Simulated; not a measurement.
# Ho2Nd2O8, PBE: a self-consistent calculation at fixed positions

Program: an electronic-structure code (development build), plane waves with its own PAW datasets. The cell is disordered. It was generated, and needn't be a real material.

## Input

Lengths are in Å, energies in eV and positions fractional. Keys for the starting density, mixing and convergence are left out.

```yaml
crystal:
  lattice:
    - [4.899553, -0.411894, -0.98443]
    - [0.292593, 5.737981, -0.102705]
    - [1.010331, 0.943275, 6.306365]
  atoms:
    - { symbol: Ho, position: [0.364742, 0.451669, 0.062931] }
    - { symbol: Ho, position: [0.991299, 0.465346, 0.621744] }
    - { symbol: Nd, position: [0.504551, 0.037478, 0.774592] }
    - { symbol: Nd, position: [0.258479, 0.911108, 0.306785] }
    - { symbol: O, position: [0.084302, 0.794933, 0.927718] }
    - { symbol: O, position: [0.758614, 0.729786, 0.193976] }
    - { symbol: O, position: [0.840071, 0.033044, 0.084214] }
    - { symbol: O, position: [0.510856, 0.563559, 0.655887] }
    - { symbol: O, position: [0.839126, 0.336194, 0.037576] }
    - { symbol: O, position: [0.009681, 0.082932, 0.854753] }
    - { symbol: O, position: [0.943339, 0.892656, 0.65415] }
    - { symbol: O, position: [0.579231, 0.567784, 0.395013] }
kpoints:
  mp_grid: { grid: [4, 3, 3], shift: [0.0, 0.0, 0.0] }
magnetization:
  spin_polarized: false
scf:
  occupations: { method: fermi_dirac }
  lower_state_search: "off"
hamiltonian:
  pseudopotentials: { kind: paw }
  xc: pbe
basis:
  ecutwfc: 420
```

## Result

- Free energy: -41821.1246 eV per cell, -3485.0937 eV per atom (its zero depends on the PAW datasets)
- Energy extrapolated to zero smearing: -41819.9086 eV per cell
- Valence electrons: 118
- k-points at the start of the run: 19
- Spin: not polarised

Electrons near each atom are the smooth valence density's integral over a sphere (radii in Å: Ho 1.40, Nd 1.40, O 0.95). The spheres may overlap, only waves up to 11 Å⁻¹ are summed, and the values aren't ionic charges.

| Atom | Electrons |
|---|---|
| Ho 1 | 18.93 |
| Ho 2 | 18.88 |
| Nd 3 | 11.50 |
| Nd 4 | 11.52 |
| O 5 | 5.49 |
| O 6 | 5.43 |
| O 7 | 5.46 |
| O 8 | 5.50 |
| O 9 | 5.45 |
| O 10 | 5.51 |
| O 11 | 5.49 |
| O 12 | 5.48 |

Long-wave Fourier components of the smooth valence density, as its integral over the cell times exp(-iG·r), in electrons:

| h k l | d, Å | Re | Im |
|---|---|---|---|
| 0 0 1 | 6.388 | 11.5 | 9.65 |
| 0 1 0 | 5.691 | -12.9 | 4.14 |
| 1 0 0 | 5.007 | 6.14 | -5.65 |
| 0 1 1 | 4.567 | 12.9 | -7.93 |
| 1 0 -1 | 4.035 | -2.17 | -17.6 |
| 0 1 -1 | 3.990 | -1.84 | -10.5 |
| 1 0 1 | 3.853 | -11.0 | 8.19 |
| 1 -1 0 | 3.801 | 4.12 | 2.73 |
| 1 1 0 | 3.719 | 5.71 | 2.42 |
| 1 -1 -1 | 3.464 | 15.0 | 23.1 |
| 1 1 1 | 3.291 | 12.7 | 7.45 |
| 0 0 2 | 3.194 | 0.60 | -22.7 |
| 1 1 -1 | 3.142 | 17.9 | 29.8 |
| 1 -1 1 | 3.099 | 11.3 | -6.29 |

This state isn't known to be the ground state.
